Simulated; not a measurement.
# TlLa, a composed functional: a self-consistent calculation at fixed positions

Program: an electronic-structure code (development build), plane waves with its own PAW datasets. The cell is a known structure type with other elements put in, then strained and with its atoms displaced. It was generated, and needn't be a real material.

## Input

Lengths are in Å, energies in eV and positions fractional. Keys for the starting density, mixing and convergence are left out.

```yaml
crystal:
  lattice:
    - [4.179612, -0.016353, -0.01269]
    - [-0.016353, 4.187267, 0.012148]
    - [-0.01269, 0.012148, 4.172959]
  atoms:
    - { symbol: Tl, position: [0.981141, 0.126556, 0.026848] }
    - { symbol: La, position: [0.487703, 0.443234, 0.465393] }
kpoints:
  mp_grid: { grid: [4, 4, 4], shift: [0.5, 0.0, 0.0] }
magnetization:
  spin_polarized: false
scf:
  occupations: { method: fermi_dirac }
  lower_state_search: "off"
hamiltonian:
  pseudopotentials: { kind: paw }
  xc: { exchange: { rpw86: 0.3, pbe: 0.7 }, correlation: pbe }
basis:
  ecutwfc: 420
```

## Result

- Free energy: -17736.4075 eV per cell, -8868.2037 eV per atom (its zero depends on the PAW datasets)
- Energy extrapolated to zero smearing: -17736.3865 eV per cell
- Valence electrons: 24
- k-points at the start of the run: 32
- Spin: not polarised

Electrons near each atom are the smooth valence density's integral over a sphere (radii in Å: Tl 1.40, La 1.40). The spheres may overlap, only waves up to 11 Å⁻¹ are summed, and the values aren't ionic charges.

| Atom | Electrons |
|---|---|
| Tl 1 | 11.36 |
| La 2 | 8.18 |

Long-wave Fourier components of the smooth valence density, as its integral over the cell times exp(-iG·r), in electrons:

| h k l | d, Å | Re | Im |
|---|---|---|---|
| 0 1 0 | 4.187 | 0.69 | -8.80 |
| 1 0 0 | 4.179 | 3.01 | 0.61 |
| 0 0 1 | 4.173 | 3.06 | -2.90 |
| 1 -1 0 | 2.970 | 7.86 | 4.30 |
| 0 1 1 | 2.964 | 7.09 | -3.47 |
| 1 0 -1 | 2.962 | 10.3 | 1.38 |
| 0 1 -1 | 2.947 | 9.25 | -3.41 |
| 1 1 0 | 2.947 | 8.71 | -2.61 |
| 1 0 1 | 2.944 | 10.3 | 0.76 |
| 1 -1 -1 | 2.429 | 0.04 | 5.83 |
| 1 -1 1 | 2.410 | 1.16 | 3.62 |
| 1 1 -1 | 2.407 | 1.93 | -3.04 |
| 1 1 1 | 2.407 | 1.28 | -5.39 |
| 0 2 0 | 2.094 | 1.18 | -2.93 |

This state isn't known to be the ground state.
